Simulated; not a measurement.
# Br4Au4, a composed functional: a self-consistent calculation at fixed positions

Program: an electronic-structure code (development build), plane waves with its own PAW datasets. The cell is strained, with displaced atoms. It was generated, and needn't be a real material.

## Input

Lengths are in Å, energies in eV and positions fractional. Keys for the starting density, mixing and convergence are left out.

```yaml
crystal:
  lattice:
    - [4.396415, 0.016224, -0.02433]
    - [0.016224, 4.354967, 0.00166]
    - [-0.068788, 0.004692, 12.290055]
  atoms:
    - { symbol: Br, position: [0.246622, 0.26489, 0.166943] }
    - { symbol: Br, position: [0.255646, 0.306347, 0.665075] }
    - { symbol: Br, position: [0.74647, 0.709048, 0.35333] }
    - { symbol: Br, position: [0.749895, 0.712807, 0.845524] }
    - { symbol: Au, position: [0.970582, 0.963975, 0.984608] }
    - { symbol: Au, position: [0.44651, 0.017863, 0.483195] }
    - { symbol: Au, position: [0.509862, 0.484411, 0.007857] }
    - { symbol: Au, position: [0.04792, 0.471655, 0.508171] }
kpoints:
  mp_grid: { grid: [4, 4, 2], shift: [0.5, 0.5, 0.0] }
magnetization:
  spin_polarized: false
scf:
  occupations: { method: fermi_dirac }
  lower_state_search: "off"
hamiltonian:
  pseudopotentials: { kind: paw }
  xc: { exchange: rpbe, correlation: lyp }
basis:
  ecutwfc: 420
```

## Result

- Free energy: -63754.0842 eV per cell, -7969.2605 eV per atom (its zero depends on the PAW datasets)
- Energy extrapolated to zero smearing: -63754.0842 eV per cell
- Valence electrons: 104
- k-points at the start of the run: 16
- Spin: not polarised

Electrons near each atom are the smooth valence density's integral over a sphere (radii in Å: Br 1.40, Au 1.40). The spheres may overlap, only waves up to 11 Å⁻¹ are summed, and the values aren't ionic charges.

| Atom | Electrons |
|---|---|
| Br 1 | 6.05 |
| Br 2 | 6.28 |
| Br 3 | 6.12 |
| Br 4 | 6.32 |
| Au 5 | 17.86 |
| Au 6 | 17.79 |
| Au 7 | 17.80 |
| Au 8 | 18.00 |

Long-wave Fourier components of the smooth valence density, as its integral over the cell times exp(-iG·r), in electrons:

| h k l | d, Å | Re | Im |
|---|---|---|---|
| 0 0 1 | 12.290 | -0.31 | 0.00 |
| 0 0 2 | 6.145 | 56.9 | 4.17 |
| 1 0 0 | 4.396 | -0.27 | -5.73 |
| 0 1 0 | 4.355 | -4.33 | -2.43 |
| 1 0 -1 | 4.154 | 0.36 | 8.38 |
| 1 0 1 | 4.125 | -0.91 | 16.6 |
| 0 1 1 | 4.106 | -0.60 | 4.73 |
| 0 1 -1 | 4.104 | 0.98 | 6.82 |
| 0 0 3 | 4.096 | -0.06 | -0.72 |
| 1 0 -2 | 3.594 | 13.3 | -3.57 |
| 1 0 2 | 3.557 | -13.2 | -3.83 |
| 0 1 2 | 3.554 | -12.7 | 6.77 |
| 0 1 -2 | 3.552 | 14.3 | -8.58 |
| 1 1 0 | 3.105 | -12.0 | 3.92 |

This state isn't known to be the ground state.
